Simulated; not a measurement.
# Mo4Sr2O3Co, a composed functional: a self-consistent calculation at fixed positions

Program: an electronic-structure code (development build), plane waves with its own PAW datasets. The cell is a stack of two films. It was generated, and needn't be a real material.

## Input

Lengths are in Å, energies in eV and positions fractional. Keys for the starting density, mixing and convergence are left out.

```yaml
crystal:
  lattice:
    - [3.145519, 0.0167, 0.008901]
    - [-0.483252, 3.053782, 0.003399]
    - [0.061281, 0.033984, 21.425041]
  atoms:
    - { symbol: Mo, position: [0.387748, 0.130965, 0.041874] }
    - { symbol: Mo, position: [0.903616, 0.680181, 0.109004] }
    - { symbol: Mo, position: [0.361956, 0.116181, 0.188963] }
    - { symbol: Mo, position: [0.874779, 0.650918, 0.263136] }
    - { symbol: Sr, position: [0.880672, 0.376207, 0.800057] }
    - { symbol: Sr, position: [0.849622, 0.36666, 0.497161] }
    - { symbol: O, position: [0.43408, 0.929067, 0.755824] }
    - { symbol: O, position: [0.284186, 0.788909, 0.548942] }
    - { symbol: Co, position: [0.391573, 0.854401, 0.649791] }
    - { symbol: O, position: [0.863462, 0.379357, 0.650437] }
kpoints:
  mp_grid: { grid: [6, 6, 1], shift: [0.5, 0.5, 0.5] }
magnetization:
  spin_polarized: false
scf:
  occupations: { method: fermi_dirac }
  lower_state_search: "off"
hamiltonian:
  pseudopotentials: { kind: paw }
  xc: { exchange: slater, correlation: pbe }
basis:
  ecutwfc: 420
```

## Result

- Free energy: -32657.1121 eV per cell, -3265.7112 eV per atom (its zero depends on the PAW datasets)
- Energy extrapolated to zero smearing: -32656.9146 eV per cell
- Valence electrons: 111
- k-points at the start of the run: 18
- Spin: not polarised

Electrons near each atom are the smooth valence density's integral over a sphere (radii in Å: Mo 1.40, Sr 1.40, O 0.95, Co 1.39). The spheres may overlap, only waves up to 11 Å⁻¹ are summed, and the values aren't ionic charges.

| Atom | Electrons |
|---|---|
| Mo 1 | 12.71 |
| Mo 2 | 13.03 |
| Mo 3 | 12.87 |
| Mo 4 | 12.53 |
| Sr 5 | 8.41 |
| Sr 6 | 8.35 |
| O 7 | 5.60 |
| O 8 | 5.56 |
| Co 9 | 16.28 |
| O 10 | 5.40 |

Long-wave Fourier components of the smooth valence density, as its integral over the cell times exp(-iG·r), in electrons:

| h k l | d, Å | Re | Im |
|---|---|---|---|
| 0 0 1 | 21.425 | 2.39 | -3.50 |
| 0 0 2 | 10.712 | -14.8 | -45.3 |
| 0 0 3 | 7.142 | -4.03 | -2.54 |
| 0 0 4 | 5.356 | 6.89 | -7.29 |
| 0 0 5 | 4.285 | -0.85 | -22.3 |
| 0 0 6 | 3.571 | 8.43 | 8.76 |
| 1 0 0 | 3.109 | -4.72 | -4.82 |
| 1 0 1 | 3.080 | 5.33 | -10.1 |
| 1 0 -1 | 3.075 | -5.05 | 9.92 |
| 0 0 7 | 3.061 | -24.7 | 6.92 |
| 0 1 0 | 3.056 | 6.41 | 8.93 |
| 0 1 1 | 3.027 | 2.21 | -3.45 |
| 0 1 -1 | 3.024 | 4.96 | -12.5 |
| 1 0 2 | 2.991 | -11.9 | 6.15 |

This state isn't known to be the ground state.
